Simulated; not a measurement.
# S2Cl2Ti2, LDA: a self-consistent calculation at fixed positions

Program: an electronic-structure code (development build), plane waves with its own PAW datasets. The cell is a known structure type with other elements put in, at an estimated volume. It was generated, and needn't be a real material.

## Input

Lengths are in Å, energies in eV and positions fractional. Keys for the starting density, mixing and convergence are left out.

```yaml
crystal:
  lattice:
    - [4.06556784, 0.0, 0.0]
    - [0.0, 3.60918541, 0.0]
    - [0.0, 0.0, 8.63906378]
  atoms:
    - { symbol: S, position: [0.75, 0.75, 0.9446] }
    - { symbol: S, position: [0.25, 0.25, 0.0554] }
    - { symbol: Cl, position: [0.25, 0.25, 0.66804] }
    - { symbol: Cl, position: [0.75, 0.75, 0.33196] }
    - { symbol: Ti, position: [0.25, 0.75, 0.88068], spin: 1, spin_axis: [1.0, 0.0, 0.0] }
    - { symbol: Ti, position: [0.75, 0.25, 0.11932], spin: 1, spin_axis: [1.0, 0.0, 0.0] }
kpoints:
  mp_grid: { grid: [5, 5, 2], shift: [0.0, 0.0, 0.0] }
magnetization:
  noncollinear: true
  spin_orbit: false
scf:
  occupations: { method: fermi_dirac, width: 0.1293 }
hamiltonian:
  pseudopotentials: { kind: paw }
  xc: lda
basis:
  ecutwfc: 420
```

## Result

The moments were held by a constraint that the input above leaves out: spin_locking {"lock_directions": true}.

- Free energy: -8733.6854 eV per cell, -1455.6142 eV per atom (its zero depends on the PAW datasets)
- Energy extrapolated to zero smearing: -8733.5150 eV per cell
- Valence electrons: 50
- k-points at the start of the run: 18
- Spin: spinor wavefunctions, with every site's spin moment under 0.01 μB

Electrons near each atom are the smooth valence density's integral over a sphere (radii in Å: S 1.32, Cl 1.28, Ti 1.40). The spheres may overlap, only waves up to 11 Å⁻¹ are summed, and the values aren't ionic charges.

| Atom | Electrons |
|---|---|
| S 1 | 5.97 |
| S 2 | 5.97 |
| Cl 3 | 6.13 |
| Cl 4 | 6.13 |
| Ti 5 | 11.67 |
| Ti 6 | 11.67 |

Long-wave Fourier components of the smooth valence density, as its integral over the cell times exp(-iG·r), in electrons:

| h k l | d, Å | Re | Im |
|---|---|---|---|
| 0 0 1 | 8.639 | 20.0 | 0.00 |
| 0 0 2 | 4.319 | 2.45 | 0.00 |
| 1 0 1 | 3.679 | 16.6 | 0.00 |
| 1 0 -1 | 3.679 | -16.6 | 0.00 |
| 0 1 1 | 3.330 | -5.82 | 0.00 |
| 0 1 -1 | 3.330 | 5.82 | 0.00 |
| 1 0 2 | 2.961 | 5.34 | 0.00 |
| 1 0 -2 | 2.961 | -5.34 | 0.00 |
| 0 0 3 | 2.880 | 0.34 | 0.00 |
| 0 1 2 | 2.770 | -21.9 | 0.00 |
| 0 1 -2 | 2.770 | 21.9 | 0.00 |
| 1 1 0 | 2.699 | 3.12 | 0.00 |
| 1 -1 0 | 2.699 | -3.12 | 0.00 |
| 1 1 1 | 2.576 | 8.28 | 0.00 |
